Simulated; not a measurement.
# O8V4, PBEsol: a self-consistent calculation at fixed positions

Program: an electronic-structure code (development build), plane waves with its own PAW datasets. The cell is strained, with displaced atoms. It was generated, and needn't be a real material.

## Input

Lengths are in Å, energies in eV and positions fractional. Keys for the starting density, mixing and convergence are left out.

```yaml
crystal:
  lattice:
    - [4.81337396, 2.87611513, -0.06187401]
    - [4.80899171, -2.86920832, -0.16550748]
    - [0.13859055, -0.08147782, -4.64874335]
  atoms:
    - { symbol: O, position: [0.12646028, 0.10595306, 0.20714533] }
    - { symbol: O, position: [0.88933127, 0.88993766, 0.79136923] }
    - { symbol: V, position: [0.26507625, 0.73939064, 0.02021428] }
    - { symbol: V, position: [0.7355668, 0.269282, 0.02739466] }
    - { symbol: V, position: [0.23190713, 0.23422436, 0.50889361] }
    - { symbol: V, position: [0.75305817, 0.7730567, 0.52813245] }
    - { symbol: O, position: [0.36556725, 0.90457113, 0.69625339] }
    - { symbol: O, position: [0.09164813, 0.6244494, 0.31546227] }
    - { symbol: O, position: [0.63053452, 0.08092786, 0.30167803] }
    - { symbol: O, position: [0.88820513, 0.36325624, 0.68827758] }
    - { symbol: O, position: [0.61931539, 0.60144485, 0.19112296] }
    - { symbol: O, position: [0.40592108, 0.39623572, 0.78760642] }
kpoints:
  mp_grid: { grid: [4, 4, 4], shift: [0.5, 0.0, 0.0] }
magnetization:
  spin_polarized: false
scf:
  occupations: { method: fermi_dirac }
  lower_state_search: "off"
hamiltonian:
  pseudopotentials: { kind: paw }
  xc: pbesol
basis:
  ecutwfc: 420
```

## Result

- Free energy: -16034.6526 eV per cell, -1336.2211 eV per atom (its zero depends on the PAW datasets)
- Energy extrapolated to zero smearing: -16034.5070 eV per cell
- Valence electrons: 100
- k-points at the start of the run: 32
- Spin: not polarised

Electrons near each atom are the smooth valence density's integral over a sphere (radii in Å: O 0.95, V 1.40). The spheres may overlap, only waves up to 11 Å⁻¹ are summed, and the values aren't ionic charges.

| Atom | Electrons |
|---|---|
| O 1 | 5.65 |
| O 2 | 5.63 |
| V 3 | 12.87 |
| V 4 | 13.08 |
| V 5 | 13.18 |
| V 6 | 13.30 |
| O 7 | 5.72 |
| O 8 | 5.66 |
| O 9 | 5.72 |
| O 10 | 5.66 |
| O 11 | 5.65 |
| O 12 | 5.58 |

Long-wave Fourier components of the smooth valence density, as its integral over the cell times exp(-iG·r), in electrons:

| h k l | d, Å | Re | Im |
|---|---|---|---|
| 1 0 0 | 4.936 | 0.33 | 0.79 |
| 0 1 0 | 4.923 | 2.15 | 0.17 |
| 1 1 0 | 4.806 | 1.54 | -1.57 |
| 0 0 1 | 4.642 | -1.68 | -0.42 |
| 0 1 1 | 3.479 | -4.39 | 0.82 |
| 1 1 1 | 3.432 | 36.2 | -3.01 |
| 1 0 -1 | 3.387 | -4.24 | 0.53 |
| 1 0 1 | 3.376 | -3.96 | 0.21 |
| 0 1 -1 | 3.284 | -4.17 | 0.14 |
| 1 1 -1 | 3.253 | 36.1 | 1.46 |
| 1 -1 0 | 2.871 | 0.60 | -0.52 |
| 2 1 0 | 2.801 | -7.76 | -0.02 |
| 1 2 0 | 2.794 | -9.89 | -0.50 |
| 1 -1 -1 | 2.482 | -17.8 | -5.39 |

This state isn't known to be the ground state.
